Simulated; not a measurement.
# P2Li6, a composed functional: a self-consistent calculation at fixed positions

Program: an electronic-structure code (development build), plane waves with its own PAW datasets. The cell is strained, with displaced atoms. It was generated, and needn't be a real material.

## Input

Lengths are in Å, energies in eV and positions fractional. Keys for the starting density, mixing and convergence are left out.

```yaml
crystal:
  lattice:
    - [2.127804, 3.694981, -0.00012]
    - [-2.125174, 3.693462, -0.008798]
    - [0.015424, -0.009151, 7.548914]
  atoms:
    - { symbol: P, position: [0.351081, 0.279812, 0.261853] }
    - { symbol: P, position: [0.636521, 0.647767, 0.756991] }
    - { symbol: Li, position: [0.02932, 0.033831, 0.244248] }
    - { symbol: Li, position: [0.017253, 0.002953, 0.751777] }
    - { symbol: Li, position: [0.387421, 0.343151, 0.588821] }
    - { symbol: Li, position: [0.620205, 0.660124, 0.084031] }
    - { symbol: Li, position: [0.347218, 0.29114, 0.914976] }
    - { symbol: Li, position: [0.659083, 0.661585, 0.404347] }
kpoints:
  mp_grid: { grid: [5, 5, 3], shift: [0.5, 0.0, 0.5] }
magnetization:
  spin_polarized: false
scf:
  occupations: { method: fermi_dirac, width: 0.0118 }
  lower_state_search: "off"
hamiltonian:
  pseudopotentials: { kind: paw }
  xc:
    exchange: { pbe: { weight: 1.0, kappa: 1.032, mu: 0.1948 } }
    correlation: pbe
basis:
  ecutwfc: 420
```

## Result

- Free energy: -2736.5676 eV per cell, -342.0709 eV per atom (its zero depends on the PAW datasets)
- Energy extrapolated to zero smearing: -2736.5676 eV per cell
- Valence electrons: 28
- k-points at the start of the run: 38
- Spin: not polarised

Electrons near each atom are the smooth valence density's integral over a sphere (radii in Å: P 1.39, Li 1.40). The spheres may overlap, only waves up to 11 Å⁻¹ are summed, and the values aren't ionic charges.

| Atom | Electrons |
|---|---|
| P 1 | 4.54 |
| P 2 | 4.53 |
| Li 3 | 3.10 |
| Li 4 | 2.99 |
| Li 5 | 2.85 |
| Li 6 | 2.81 |
| Li 7 | 2.77 |
| Li 8 | 2.80 |

Long-wave Fourier components of the smooth valence density, as its integral over the cell times exp(-iG·r), in electrons:

| h k l | d, Å | Re | Im |
|---|---|---|---|
| 0 0 1 | 7.549 | 0.13 | -0.07 |
| 0 0 2 | 3.774 | -6.14 | 0.68 |
| 1 1 0 | 3.694 | -1.37 | -2.05 |
| 1 0 0 | 3.687 | -4.74 | -0.64 |
| 0 1 0 | 3.685 | -1.93 | -1.21 |
| 1 1 -1 | 3.321 | 0.06 | -1.95 |
| 0 1 -1 | 3.318 | 1.32 | 0.69 |
| 1 0 1 | 3.316 | -0.51 | -0.47 |
| 1 1 1 | 3.315 | -0.74 | 0.35 |
| 1 0 -1 | 3.310 | 0.62 | -0.12 |
| 0 1 1 | 3.305 | -0.31 | -0.58 |
| 1 1 -2 | 2.643 | -3.61 | 2.67 |
| 0 1 -2 | 2.643 | -4.04 | 0.18 |
| 1 0 2 | 2.641 | -3.94 | 0.79 |

This state isn't known to be the ground state.
